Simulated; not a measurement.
# CeSi4Cr4C2, PBE: a self-consistent calculation at fixed positions

Program: an electronic-structure code (development build), plane waves with its own PAW datasets. The cell is a crystal's, with a point defect. It was generated, and needn't be a real material.

## Input

Lengths are in Å, energies in eV and positions fractional. Keys for the starting density, mixing and convergence are left out.

```yaml
crystal:
  lattice:
    - [7.995039, 0.007668, 0.001183]
    - [0.003834, 4.003664, 0.001941]
    - [0.000779, 0.002556, 5.269126]
  atoms:
    - { symbol: Ce, position: [0.508214, 0.020671, 0.012539] }
    - { symbol: Si, position: [0.240903, 0.461317, 0.242421] }
    - { symbol: Si, position: [0.763287, 0.534283, 0.21691] }
    - { symbol: Si, position: [0.267956, 0.509424, 0.75536] }
    - { symbol: Si, position: [0.739209, 0.494868, 0.774877] }
    - { symbol: Cr, position: [0.010397, 0.515484, 0.538059] }
    - { symbol: Cr, position: [0.498681, 0.476708, 0.477168] }
    - { symbol: Cr, position: [0.228413, 0.02035, 0.485909] }
    - { symbol: Cr, position: [0.743173, 0.005621, 0.491813] }
    - { symbol: C, position: [0.02094, 0.929433, 0.513088] }
    - { symbol: C, position: [0.506964, 0.001771, 0.493015] }
kpoints:
  mp_grid: { grid: [3, 5, 4], shift: [0.5, 0.5, 0.0] }
magnetization:
  spin_polarized: false
scf:
  occupations: { method: fermi_dirac }
  lower_state_search: "off"
hamiltonian:
  pseudopotentials: { kind: paw }
  xc: pbe
basis:
  ecutwfc: 420
```

## Result

- Free energy: -23130.5085 eV per cell, -2102.7735 eV per atom (its zero depends on the PAW datasets)
- Energy extrapolated to zero smearing: -23130.3257 eV per cell
- Valence electrons: 92
- k-points at the start of the run: 31
- Spin: not polarised

Electrons near each atom are the smooth valence density's integral over a sphere (radii in Å: Ce 1.40, Si 1.40, Cr 1.40, C 1.06). The spheres may overlap, only waves up to 11 Å⁻¹ are summed, and the values aren't ionic charges.

| Atom | Electrons |
|---|---|
| Ce 1 | 9.44 |
| Si 2 | 3.69 |
| Si 3 | 3.53 |
| Si 4 | 3.63 |
| Si 5 | 3.61 |
| Cr 6 | 14.30 |
| Cr 7 | 14.15 |
| Cr 8 | 14.44 |
| Cr 9 | 13.94 |
| C 10 | 4.24 |
| C 11 | 3.92 |

Long-wave Fourier components of the smooth valence density, as its integral over the cell times exp(-iG·r), in electrons:

| h k l | d, Å | Re | Im |
|---|---|---|---|
| 1 0 0 | 7.995 | -9.24 | -0.64 |
| 0 0 1 | 5.269 | -44.9 | -1.10 |
| 1 0 1 | 4.400 | -8.33 | 6.55 |
| 1 0 -1 | 4.399 | -7.87 | -2.50 |
| 0 1 0 | 4.004 | 4.74 | -2.04 |
| 2 0 0 | 3.998 | 5.19 | -6.69 |
| 1 1 0 | 3.583 | -6.37 | 5.42 |
| 1 -1 0 | 3.577 | -3.68 | -3.38 |
| 0 1 1 | 3.189 | -1.35 | -2.27 |
| 0 1 -1 | 3.186 | 0.27 | 3.14 |
| 2 0 1 | 3.185 | -0.29 | 6.87 |
| 2 0 -1 | 3.184 | -0.28 | 3.07 |
| 1 1 1 | 2.964 | -4.85 | -5.24 |
| 1 1 -1 | 2.961 | -3.85 | -1.38 |

This state isn't known to be the ground state.
